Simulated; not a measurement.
# Ru2F6, r2SCAN: a self-consistent calculation at fixed positions

Program: an electronic-structure code (development build), plane waves with its own PAW datasets. The cell matches entry 2310598 of the Crystallography Open Database, at 1.008 times its volume per atom.

## Input

Lengths are in Å, energies in eV and positions fractional. Keys for the starting density, mixing and convergence are left out.

```yaml
crystal:
  lattice:
    - [0.0, -2.803383, 4.11683]
    - [2.287096, -1.621146, -4.11683]
    - [3.136213, 1.621146, 4.11683]
  atoms:
    - { symbol: Ru, position: [0.0, 0.0, 0.0] }
    - { symbol: Ru, position: [0.5, 0.5, 0.5] }
    - { symbol: F, position: [0.4, 0.9, 0.75] }
    - { symbol: F, position: [0.1, 0.25, 0.75] }
    - { symbol: F, position: [0.75, 0.6, 0.75] }
    - { symbol: F, position: [0.6, 0.1, 0.25] }
    - { symbol: F, position: [0.9, 0.75, 0.25] }
    - { symbol: F, position: [0.25, 0.4, 0.25] }
kpoints:
  mp_grid: { grid: [5, 5, 4], shift: [0.5, 0.5, 0.5] }
magnetization:
  spin_polarized: false
scf:
  occupations: { method: methfessel_paxton, width: 0.2794 }
  lower_state_search: "off"
hamiltonian:
  pseudopotentials: { kind: paw }
  xc: r2scan
basis:
  ecutwfc: 500
```

## Result

- Free energy: -16636.9924 eV per cell, -2079.6241 eV per atom (its zero depends on the PAW datasets)
- Energy extrapolated to zero smearing: -16636.9806 eV per cell
- Valence electrons: 74
- k-points at the start of the run: 30
- Spin: not polarised

Electrons near each atom are the smooth valence density's integral over a sphere (radii in Å: Ru 1.40, F 0.96). The spheres may overlap, only waves up to 11 Å⁻¹ are summed, and the values aren't ionic charges.

| Atom | Electrons |
|---|---|
| Ru 1 | 15.39 |
| Ru 2 | 15.39 |
| F 3 | 6.76 |
| F 4 | 6.76 |
| F 5 | 6.76 |
| F 6 | 6.76 |
| F 7 | 6.76 |
| F 8 | 6.76 |

Long-wave Fourier components of the smooth valence density, as its integral over the cell times exp(-iG·r), in electrons:

| h k l | d, Å | Re | Im |
|---|---|---|---|
| 0 1 -1 | 3.657 | 23.9 | 0.00 |
| 1 -1 0 | 3.657 | 23.9 | 0.00 |
| 1 0 1 | 3.657 | 23.9 | 0.00 |
| 0 1 1 | 2.694 | 15.4 | 0.00 |
| 1 0 -1 | 2.694 | 15.4 | 0.00 |
| 1 -1 2 | 2.694 | 15.4 | 0.00 |
| 1 -2 1 | 2.490 | 1.41 | 0.00 |
| 1 1 0 | 2.490 | 1.41 | 0.00 |
| 2 -1 1 | 2.490 | 1.41 | 0.00 |
| 0 0 2 | 2.299 | -12.8 | 0.00 |
| 1 1 -1 | 2.190 | -22.3 | 0.00 |
| 1 -2 0 | 2.190 | -22.3 | 0.00 |
| 1 -2 2 | 2.190 | 22.3 | 0.00 |
| 2 -1 0 | 2.190 | 22.3 | 0.00 |

This state isn't known to be the ground state.
